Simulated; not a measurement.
# Sb3CuHf2, PBE: a self-consistent calculation at fixed positions

Program: an electronic-structure code (development build), plane waves with its own PAW datasets. The cell is strained, with displaced atoms. It was generated, and needn't be a real material.

## Input

Lengths are in Å, energies in eV and positions fractional. Keys for the starting density, mixing and convergence are left out.

```yaml
crystal:
  lattice:
    - [3.911066, 0.062333, -0.111327]
    - [0.062333, 3.944415, -0.021758]
    - [-0.243987, -0.047686, 8.44938]
  atoms:
    - { symbol: Sb, position: [0.494669, 0.499733, 0.974078] }
    - { symbol: Cu, position: [0.98874, 0.032393, 0.985561] }
    - { symbol: Hf, position: [0.019884, 0.479357, 0.733313] }
    - { symbol: Hf, position: [0.537934, 0.982837, 0.271203] }
    - { symbol: Sb, position: [0.016488, 0.522755, 0.382695] }
    - { symbol: Sb, position: [0.51678, 0.021705, 0.602893] }
kpoints:
  mp_grid: { grid: [5, 5, 2], shift: [0.5, 0.5, 0.0] }
magnetization:
  spin_polarized: false
scf:
  occupations: { method: fermi_dirac }
  lower_state_search: "off"
hamiltonian:
  pseudopotentials: { kind: paw }
  xc: pbe
basis:
  ecutwfc: 420
```

## Result

- Free energy: -57522.5664 eV per cell, -9587.0944 eV per atom (its zero depends on the PAW datasets)
- Energy extrapolated to zero smearing: -57522.5035 eV per cell
- Valence electrons: 116
- k-points at the start of the run: 26
- Spin: not polarised

Electrons near each atom are the smooth valence density's integral over a sphere (radii in Å: Sb 1.40, Cu 1.40, Hf 1.40). The spheres may overlap, only waves up to 11 Å⁻¹ are summed, and the values aren't ionic charges.

| Atom | Electrons |
|---|---|
| Sb 1 | 13.28 |
| Cu 2 | 18.50 |
| Hf 3 | 24.04 |
| Hf 4 | 23.95 |
| Sb 5 | 13.32 |
| Sb 6 | 13.30 |

Long-wave Fourier components of the smooth valence density, as its integral over the cell times exp(-iG·r), in electrons:

| h k l | d, Å | Re | Im |
|---|---|---|---|
| 0 0 1 | 8.439 | 4.74 | 3.03 |
| 0 0 2 | 4.219 | -9.43 | 8.11 |
| 0 1 0 | 3.943 | 5.00 | -3.65 |
| 1 0 0 | 3.905 | 5.76 | 3.04 |
| 1 0 -1 | 3.623 | 1.06 | -24.2 |
| 0 1 -1 | 3.586 | -2.62 | 22.2 |
| 0 1 1 | 3.559 | 10.7 | -28.4 |
| 1 0 1 | 3.469 | 12.1 | 24.4 |
| 1 0 -2 | 2.951 | 3.53 | -9.83 |
| 0 1 -2 | 2.895 | 10.2 | 6.29 |
| 0 1 2 | 2.867 | 4.59 | -11.5 |
| 1 1 0 | 2.819 | -27.0 | 4.58 |
| 0 0 3 | 2.813 | 40.7 | 8.34 |
| 1 0 2 | 2.788 | 4.06 | 7.57 |

This state isn't known to be the ground state.
